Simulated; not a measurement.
# TiF6ZrNd, PBE +U: a self-consistent calculation at fixed positions

Program: an electronic-structure code (development build), plane waves with its own PAW datasets. The cell is a crystal's, with a point defect. It was generated, and needn't be a real material.

## Input

Lengths are in Å, energies in eV and positions fractional. Keys for the starting density, mixing and convergence are left out.

```yaml
crystal:
  lattice:
    - [0.038013, 4.698926, 4.617281]
    - [4.624916, -0.035804, 4.691098]
    - [4.563301, 4.711128, 0.025811]
  atoms:
    - { symbol: Ti, position: [0.481346, 0.525151, 0.495487] }
    - { symbol: F, position: [0.255648, 0.236315, 0.794856] }
    - { symbol: F, position: [0.753033, 0.767412, 0.250444] }
    - { symbol: F, position: [0.768074, 0.262618, 0.208346] }
    - { symbol: F, position: [0.249532, 0.785635, 0.724569] }
    - { symbol: F, position: [0.230509, 0.679446, 0.274712] }
    - { symbol: F, position: [0.756996, 0.273479, 0.711763] }
    - { symbol: Zr, position: [0.02485, 0.010561, 0.991999] }
    - { symbol: Nd, position: [0.710656, 0.702461, 0.849645] }
kpoints:
  mp_grid: { grid: [4, 4, 4], shift: [0.0, 0.0, 0.5] }
magnetization:
  spin_polarized: false
scf:
  occupations: { method: fermi_dirac }
hamiltonian:
  pseudopotentials: { kind: paw }
  xc: pbe
  hubbard:
    projectors: all-electron-ortho-atomic
    sites: [{ species: Zr, l: d, u_eff: 7.36 }]
basis:
  ecutwfc: 420
```

## Result

- Free energy: -18864.0318 eV per cell, -2096.0035 eV per atom (its zero depends on the PAW datasets)
- Energy extrapolated to zero smearing: -18863.5248 eV per cell
- Valence electrons: 80
- k-points at the start of the run: 32
- Spin: not polarised

Electrons near each atom are the smooth valence density's integral over a sphere (radii in Å: Ti 1.40, F 0.96, Zr 1.40, Nd 1.40). The spheres may overlap, only waves up to 11 Å⁻¹ are summed, and the values aren't ionic charges.

| Atom | Electrons |
|---|---|
| Ti 1 | 10.41 |
| F 2 | 6.71 |
| F 3 | 6.66 |
| F 4 | 6.71 |
| F 5 | 6.69 |
| F 6 | 6.66 |
| F 7 | 6.64 |
| Zr 8 | 9.97 |
| Nd 9 | 11.42 |

Eigenvalues of the Hubbard occupation matrices (for one spin):

- Zr 8 4d: 0.04 0.05 0.09 0.12 0.93

Long-wave Fourier components of the smooth valence density, as its integral over the cell times exp(-iG·r), in electrons:

| h k l | d, Å | Re | Im |
|---|---|---|---|
| 0 1 0 | 5.430 | -5.21 | 10.1 |
| 1 1 1 | 5.376 | 0.97 | -11.1 |
| 0 0 1 | 5.333 | 5.33 | 8.19 |
| 1 0 0 | 5.315 | -1.63 | 7.44 |
| 1 0 1 | 4.723 | 21.1 | 2.90 |
| 1 1 0 | 4.640 | 20.8 | -7.28 |
| 0 1 1 | 4.574 | 21.0 | 1.54 |
| 0 1 -1 | 3.327 | 8.16 | -2.93 |
| 1 -1 0 | 3.294 | 10.1 | 1.11 |
| 1 2 1 | 3.293 | 8.66 | 6.34 |
| 2 1 1 | 3.293 | 10.6 | -1.27 |
| 1 1 2 | 3.278 | 8.26 | -14.7 |
| 1 0 -1 | 3.223 | 6.78 | 6.60 |
| 1 -1 1 | 2.853 | 10.5 | 2.11 |

This state isn't known to be the ground state.
